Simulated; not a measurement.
# Sr2F12Cr2, PBE: a self-consistent calculation at fixed positions

Program: an electronic-structure code (development build), plane waves with its own PAW datasets. The cell is strained, with displaced atoms. It was generated, and needn't be a real material.

## Input

Lengths are in Å, energies in eV and positions fractional. Keys for the starting density, mixing and convergence are left out.

```yaml
crystal:
  lattice:
    - [3.457036, 2.104114, 2.427947]
    - [-3.59111, 2.315009, 2.447079]
    - [0.231206, -8.414048, 4.494493]
  atoms:
    - { symbol: Sr, position: [0.488367, 0.510054, 0.267812] }
    - { symbol: Sr, position: [0.500096, 0.512683, 0.743764] }
    - { symbol: F, position: [0.257697, 0.872537, 0.137774] }
    - { symbol: F, position: [0.273584, 0.901572, 0.625289] }
    - { symbol: F, position: [0.275774, 0.263481, 0.442699] }
    - { symbol: F, position: [0.25293, 0.271086, 0.945887] }
    - { symbol: F, position: [0.904279, 0.282407, 0.131898] }
    - { symbol: F, position: [0.884517, 0.254096, 0.629567] }
    - { symbol: F, position: [0.736649, 0.111672, 0.360092] }
    - { symbol: F, position: [0.698942, 0.071553, 0.856336] }
    - { symbol: F, position: [0.099822, 0.732028, 0.368639] }
    - { symbol: F, position: [0.10534, 0.727109, 0.870457] }
    - { symbol: F, position: [0.787855, 0.75782, 0.057385] }
    - { symbol: F, position: [0.739018, 0.734584, 0.544022] }
    - { symbol: Cr, position: [0.991131, 0.99949, 0.998264] }
    - { symbol: Cr, position: [0.98937, 0.008689, 0.495201] }
kpoints:
  mp_grid: { grid: [4, 4, 2], shift: [0.0, 0.0, 0.5] }
magnetization:
  spin_polarized: false
scf:
  occupations: { method: fermi_dirac }
  lower_state_search: "off"
hamiltonian:
  pseudopotentials: { kind: paw }
  xc: pbe
basis:
  ecutwfc: 420
```

## Result

- Free energy: -23556.6589 eV per cell, -1472.2912 eV per atom (its zero depends on the PAW datasets)
- Energy extrapolated to zero smearing: -23556.3073 eV per cell
- Valence electrons: 132
- k-points at the start of the run: 16
- Spin: not polarised

Electrons near each atom are the smooth valence density's integral over a sphere (radii in Å: Sr 1.40, F 0.96, Cr 1.40). The spheres may overlap, only waves up to 11 Å⁻¹ are summed, and the values aren't ionic charges.

| Atom | Electrons |
|---|---|
| Sr 1 | 7.93 |
| Sr 2 | 7.89 |
| F 3 | 6.69 |
| F 4 | 6.70 |
| F 5 | 6.69 |
| F 6 | 6.67 |
| F 7 | 6.72 |
| F 8 | 6.76 |
| F 9 | 6.72 |
| F 10 | 6.68 |
| F 11 | 6.75 |
| F 12 | 6.73 |
| F 13 | 6.74 |
| F 14 | 6.70 |
| Cr 15 | 15.25 |
| Cr 16 | 15.23 |

Long-wave Fourier components of the smooth valence density, as its integral over the cell times exp(-iG·r), in electrons:

| h k l | d, Å | Re | Im |
|---|---|---|---|
| 0 0 1 | 9.247 | -2.00 | -1.28 |
| 0 1 0 | 4.803 | 24.8 | 1.86 |
| 0 1 -1 | 4.683 | 0.21 | 0.65 |
| 1 0 0 | 4.655 | 25.4 | 0.54 |
| 0 0 2 | 4.623 | 23.7 | 2.37 |
| 1 0 -1 | 4.434 | 4.14 | 1.57 |
| 0 1 1 | 3.938 | 0.53 | 2.89 |
| 1 0 1 | 3.928 | 2.62 | -3.73 |
| 0 1 -2 | 3.747 | 22.6 | -0.09 |
| 1 0 -2 | 3.558 | 24.0 | 2.81 |
| 1 -1 0 | 3.520 | 20.7 | 2.05 |
| 1 -1 1 | 3.334 | -2.02 | -0.31 |
| 1 1 -1 | 3.269 | -2.91 | 5.12 |
| 1 -1 -1 | 3.246 | -0.41 | 0.00 |

This state isn't known to be the ground state.
